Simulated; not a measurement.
# O6Pb2TeTa, PBE: a self-consistent calculation at fixed positions

Program: an electronic-structure code (development build), plane waves with its own PAW datasets. The cell is a known structure type with other elements put in, then strained and with its atoms displaced. It was generated, and needn't be a real material.

## Input

Lengths are in Å, energies in eV and positions fractional. Keys for the starting density, mixing and convergence are left out.

```yaml
crystal:
  lattice:
    - [-0.015559, 3.967526, 3.983888]
    - [3.950742, 0.01724, 3.951089]
    - [3.957471, 3.941456, 0.010511]
  atoms:
    - { symbol: O, position: [0.735549, 0.256055, 0.275774] }
    - { symbol: O, position: [0.259368, 0.741509, 0.267334] }
    - { symbol: O, position: [0.27048, 0.735705, 0.755169] }
    - { symbol: O, position: [0.729767, 0.255334, 0.749609] }
    - { symbol: O, position: [0.254878, 0.27263, 0.740025] }
    - { symbol: O, position: [0.736536, 0.741372, 0.260522] }
    - { symbol: Pb, position: [0.256005, 0.246098, 0.254704] }
    - { symbol: Pb, position: [0.747725, 0.75213, 0.750941] }
    - { symbol: Te, position: [0.508959, 0.489272, 0.495564] }
    - { symbol: Ta, position: [0.996514, 0.011143, 0.988789] }
kpoints:
  mp_grid: { grid: [4, 4, 4], shift: [0.0, 0.0, 0.5] }
magnetization:
  spin_polarized: false
scf:
  occupations: { method: gaussian, width: 0.0151 }
  lower_state_search: "off"
hamiltonian:
  pseudopotentials: { kind: paw }
  xc: pbe
basis:
  ecutwfc: 420
```

## Result

- Free energy: -44123.1892 eV per cell, -4412.3189 eV per atom (its zero depends on the PAW datasets)
- Energy extrapolated to zero smearing: -44123.1887 eV per cell
- Valence electrons: 93
- k-points at the start of the run: 32
- Spin: not polarised

Electrons near each atom are the smooth valence density's integral over a sphere (radii in Å: O 0.95, Pb 1.40, Te 1.40, Ta 1.40). The spheres may overlap, only waves up to 11 Å⁻¹ are summed, and the values aren't ionic charges.

| Atom | Electrons |
|---|---|
| O 1 | 5.88 |
| O 2 | 5.80 |
| O 3 | 5.76 |
| O 4 | 5.85 |
| O 5 | 5.83 |
| O 6 | 5.80 |
| Pb 7 | 11.90 |
| Pb 8 | 11.90 |
| Te 9 | 15.91 |
| Ta 10 | 11.60 |

Long-wave Fourier components of the smooth valence density, as its integral over the cell times exp(-iG·r), in electrons:

| h k l | d, Å | Re | Im |
|---|---|---|---|
| 1 0 0 | 4.597 | -6.10 | 0.83 |
| 1 1 1 | 4.573 | -4.71 | -0.21 |
| 0 0 1 | 4.557 | -5.03 | 0.42 |
| 0 1 0 | 4.547 | -4.60 | -1.39 |
| 1 1 0 | 3.962 | 11.1 | 0.52 |
| 0 1 1 | 3.962 | 11.0 | 1.11 |
| 1 0 1 | 3.946 | 11.0 | 0.29 |
| 2 1 1 | 2.811 | 20.2 | -1.59 |
| 1 0 -1 | 2.809 | 20.1 | -1.10 |
| 1 -1 0 | 2.799 | 20.0 | 0.04 |
| 1 2 1 | 2.794 | 20.0 | 1.46 |
| 1 1 2 | 2.793 | 20.1 | 2.52 |
| 0 1 -1 | 2.781 | 19.8 | 0.68 |
| 2 1 0 | 2.400 | -2.91 | 0.15 |

This state isn't known to be the ground state.
